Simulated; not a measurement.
# Hg4Cd4Br4Se4, PBE: a self-consistent calculation at fixed positions

Program: an electronic-structure code (development build), plane waves with its own PAW datasets. The cell is a known structure type with other elements put in, at an estimated volume. It was generated, and needn't be a real material.

## Input

Lengths are in Å, energies in eV and positions fractional. Keys for the starting density, mixing and convergence are left out.

```yaml
crystal:
  lattice:
    - [9.117474, 0.0, 0.0]
    - [4.558737, -9.298951, 0.0]
    - [0.0, 0.0, -4.668258]
  atoms:
    - { symbol: Hg, position: [0.7382, 0.0, 0.5] }
    - { symbol: Hg, position: [0.2618, 0.0, 0.5] }
    - { symbol: Hg, position: [0.8529, 0.2942, 0.5] }
    - { symbol: Hg, position: [0.1471, 0.7058, 0.5] }
    - { symbol: Cd, position: [0.5736, 0.2794, 0.0] }
    - { symbol: Cd, position: [0.4264, 0.7206, 0.0] }
    - { symbol: Cd, position: [0.853, 0.7206, 0.0] }
    - { symbol: Cd, position: [0.147, 0.2794, 0.0] }
    - { symbol: Br, position: [0.7525, 0.495, 0.0] }
    - { symbol: Br, position: [0.2475, 0.505, 0.0] }
    - { symbol: Br, position: [0.5, 0.0, 0.0] }
    - { symbol: Br, position: [0.0, 0.0, 0.0] }
    - { symbol: Se, position: [0.6078, 0.2586, 0.5] }
    - { symbol: Se, position: [0.3922, 0.7414, 0.5] }
    - { symbol: Se, position: [0.8664, 0.7414, 0.5] }
    - { symbol: Se, position: [0.1336, 0.2586, 0.5] }
kpoints:
  mp_grid: { grid: [3, 2, 4], shift: [0.0, 0.0, 0.5] }
magnetization:
  spin_polarized: false
scf:
  occupations: { method: fermi_dirac }
  lower_state_search: "off"
hamiltonian:
  pseudopotentials: { kind: paw }
  xc: pbe
basis:
  ecutwfc: 420
```

## Result

- Free energy: -121277.9384 eV per cell, -7579.8711 eV per atom (its zero depends on the PAW datasets)
- Energy extrapolated to zero smearing: -121277.8128 eV per cell
- Valence electrons: 252
- k-points at the start of the run: 8
- Spin: not polarised

Electrons near each atom are the smooth valence density's integral over a sphere (radii in Å: Hg 1.40, Cd 1.40, Br 1.40, Se 1.40). The spheres may overlap, only waves up to 11 Å⁻¹ are summed, and the values aren't ionic charges.

| Atom | Electrons |
|---|---|
| Hg 1 | 18.72 |
| Hg 2 | 18.72 |
| Hg 3 | 18.71 |
| Hg 4 | 18.71 |
| Cd 5 | 18.99 |
| Cd 6 | 18.99 |
| Cd 7 | 18.99 |
| Cd 8 | 18.99 |
| Br 9 | 6.07 |
| Br 10 | 6.07 |
| Br 11 | 6.05 |
| Br 12 | 6.02 |
| Se 13 | 15.51 |
| Se 14 | 15.51 |
| Se 15 | 15.51 |
| Se 16 | 15.51 |

Long-wave Fourier components of the smooth valence density, as its integral over the cell times exp(-iG·r), in electrons:

| h k l | d, Å | Re | Im |
|---|---|---|---|
| 0 1 0 | 9.299 | 10.2 | 0.00 |
| 1 0 0 | 8.187 | 5.57 | 0.00 |
| 1 1 0 | 8.187 | 5.58 | 0.00 |
| 1 2 0 | 5.127 | -17.0 | 0.00 |
| 1 -1 0 | 5.127 | -17.0 | 0.00 |
| 0 0 1 | 4.668 | -31.9 | 0.00 |
| 0 2 0 | 4.649 | -90.8 | 0.00 |
| 2 1 0 | 4.559 | -91.9 | 0.00 |
| 0 1 1 | 4.172 | -31.1 | 0.00 |
| 0 1 -1 | 4.172 | -31.1 | 0.00 |
| 2 0 0 | 4.093 | -25.3 | 0.00 |
| 2 2 0 | 4.093 | -25.3 | 0.00 |
| 1 0 1 | 4.055 | -22.2 | 0.00 |
| 1 0 -1 | 4.055 | -22.2 | 0.00 |

This state isn't known to be the ground state.
